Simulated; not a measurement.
# Pd, a composed functional: a self-consistent calculation at fixed positions

Program: an electronic-structure code (development build), plane waves with its own PAW datasets. The system is an isolated atom, molecule or cluster in a periodic box.

## Input

Lengths are in Å, energies in eV and positions fractional. Keys for the starting density, mixing and convergence are left out.

```yaml
crystal:
  lattice:
    - [9.250168, 0.0, 0.0]
    - [0.0, 9.250168, 0.0]
    - [0.0, 0.0, 9.250168]
  atoms:
    - { symbol: Pd, position: [0.5, 0.5, 0.5], spin: 2.0 }
kpoints:
  mp_grid: { grid: [1, 1, 1], shift: [0.0, 0.0, 0.0] }
magnetization:
  spin_polarized: true
scf:
  occupations: { method: fermi_dirac }
hamiltonian:
  pseudopotentials: { kind: paw }
  xc: { exchange: rpbe, correlation: lyp }
basis:
  ecutwfc: 420
```

## Result

- Free energy: -6975.1341 eV per cell, -6975.1341 eV per atom (its zero depends on the PAW datasets)
- Energy extrapolated to zero smearing: -6975.0779 eV per cell
- Valence electrons: 18
- k-points at the start of the run: 1
- Spin: collinear, with every site's spin moment under 0.01 μB

Electrons near each atom are the smooth valence density's integral over a sphere (radii in Å: Pd 1.40). The spheres may overlap, only waves up to 11 Å⁻¹ are summed, and the values aren't ionic charges.

| Atom | Electrons |
|---|---|
| Pd 1 | 16.93 |

Long-wave Fourier components of the smooth valence density, as its integral over the cell times exp(-iG·r), in electrons:

| h k l | d, Å | Re | Im |
|---|---|---|---|
| 0 0 1 | 9.250 | -17.1 | 0.00 |
| 0 1 0 | 9.250 | -17.1 | 0.00 |
| 1 0 0 | 9.250 | -17.1 | 0.00 |
| 0 1 1 | 6.541 | 16.3 | 0.00 |
| 0 1 -1 | 6.541 | 16.3 | 0.00 |
| 1 0 1 | 6.541 | 16.3 | 0.00 |
| 1 0 -1 | 6.541 | 16.3 | 0.00 |
| 1 1 0 | 6.541 | 16.3 | 0.00 |
| 1 -1 0 | 6.541 | 16.3 | 0.00 |
| 1 1 1 | 5.341 | -15.5 | 0.00 |
| 1 1 -1 | 5.341 | -15.5 | 0.00 |
| 1 -1 1 | 5.341 | -15.5 | 0.00 |
| 1 -1 -1 | 5.341 | -15.5 | 0.00 |
| 0 0 2 | 4.625 | 14.9 | 0.00 |

This state isn't known to be the ground state.
